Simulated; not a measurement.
# I2O4Sr2Bi2, r2SCAN: a self-consistent calculation at fixed positions

Program: an electronic-structure code (development build), plane waves with its own PAW datasets. The cell matches entry 1533335 of the Crystallography Open Database, at 0.986 times its volume per atom.

## Input

Lengths are in Å, energies in eV and positions fractional. Keys for the starting density, mixing and convergence are left out.

```yaml
crystal:
  lattice:
    - [5.843824, 0.0, 0.0]
    - [2.921912, -6.734384, 0.0]
    - [0.0, 0.0, -5.708483]
  atoms:
    - { symbol: I, position: [0.7445, 0.511, 0.75] }
    - { symbol: I, position: [0.2555, 0.489, 0.25] }
    - { symbol: O, position: [0.247, 0.0, 0.0] }
    - { symbol: O, position: [0.753, 0.0, 0.5] }
    - { symbol: O, position: [0.753, 0.0, 0.0] }
    - { symbol: O, position: [0.247, 0.0, 0.5] }
    - { symbol: Sr, position: [0.405, 0.19, 0.75] }
    - { symbol: Sr, position: [0.595, 0.81, 0.25] }
    - { symbol: Bi, position: [0.0739, 0.8522, 0.75] }
    - { symbol: Bi, position: [0.9261, 0.1478, 0.25] }
kpoints:
  mp_grid: { grid: [4, 3, 3], shift: [0.0, 0.5, 0.0] }
magnetization:
  spin_polarized: false
scf:
  occupations: { method: fermi_dirac }
  lower_state_search: "off"
hamiltonian:
  pseudopotentials: { kind: paw }
  xc: r2scan
basis:
  ecutwfc: 500
```

## Result

- Free energy: -49272.2245 eV per cell, -4927.2225 eV per atom (its zero depends on the PAW datasets)
- Energy extrapolated to zero smearing: -49272.2245 eV per cell
- Valence electrons: 108
- k-points at the start of the run: 14
- Spin: not polarised

Electrons near each atom are the smooth valence density's integral over a sphere (radii in Å: I 1.40, O 0.95, Sr 1.40, Bi 1.40). The spheres may overlap, only waves up to 11 Å⁻¹ are summed, and the values aren't ionic charges.

| Atom | Electrons |
|---|---|
| I 1 | 15.17 |
| I 2 | 15.17 |
| O 3 | 5.69 |
| O 4 | 5.69 |
| O 5 | 5.69 |
| O 6 | 5.69 |
| Sr 7 | 8.12 |
| Sr 8 | 8.12 |
| Bi 9 | 12.69 |
| Bi 10 | 12.69 |

Long-wave Fourier components of the smooth valence density, as its integral over the cell times exp(-iG·r), in electrons:

| h k l | d, Å | Re | Im |
|---|---|---|---|
| 0 1 0 | 6.734 | 14.2 | 0.00 |
| 1 0 0 | 5.361 | 8.06 | 0.00 |
| 1 1 0 | 5.361 | 8.06 | 0.00 |
| 0 1 1 | 4.354 | -6.54 | 0.00 |
| 0 1 -1 | 4.354 | 6.54 | 0.00 |
| 1 0 1 | 3.908 | -8.98 | 0.00 |
| 1 0 -1 | 3.908 | 8.98 | 0.00 |
| 1 1 1 | 3.908 | 8.98 | 0.00 |
| 1 1 -1 | 3.908 | -8.98 | 0.00 |
| 1 2 0 | 3.560 | 8.21 | 0.00 |
| 1 -1 0 | 3.560 | 8.21 | 0.00 |
| 0 2 0 | 3.367 | 28.7 | 0.00 |
| 1 2 1 | 3.021 | -45.1 | 0.00 |
| 1 2 -1 | 3.021 | 45.1 | 0.00 |

This state isn't known to be the ground state.
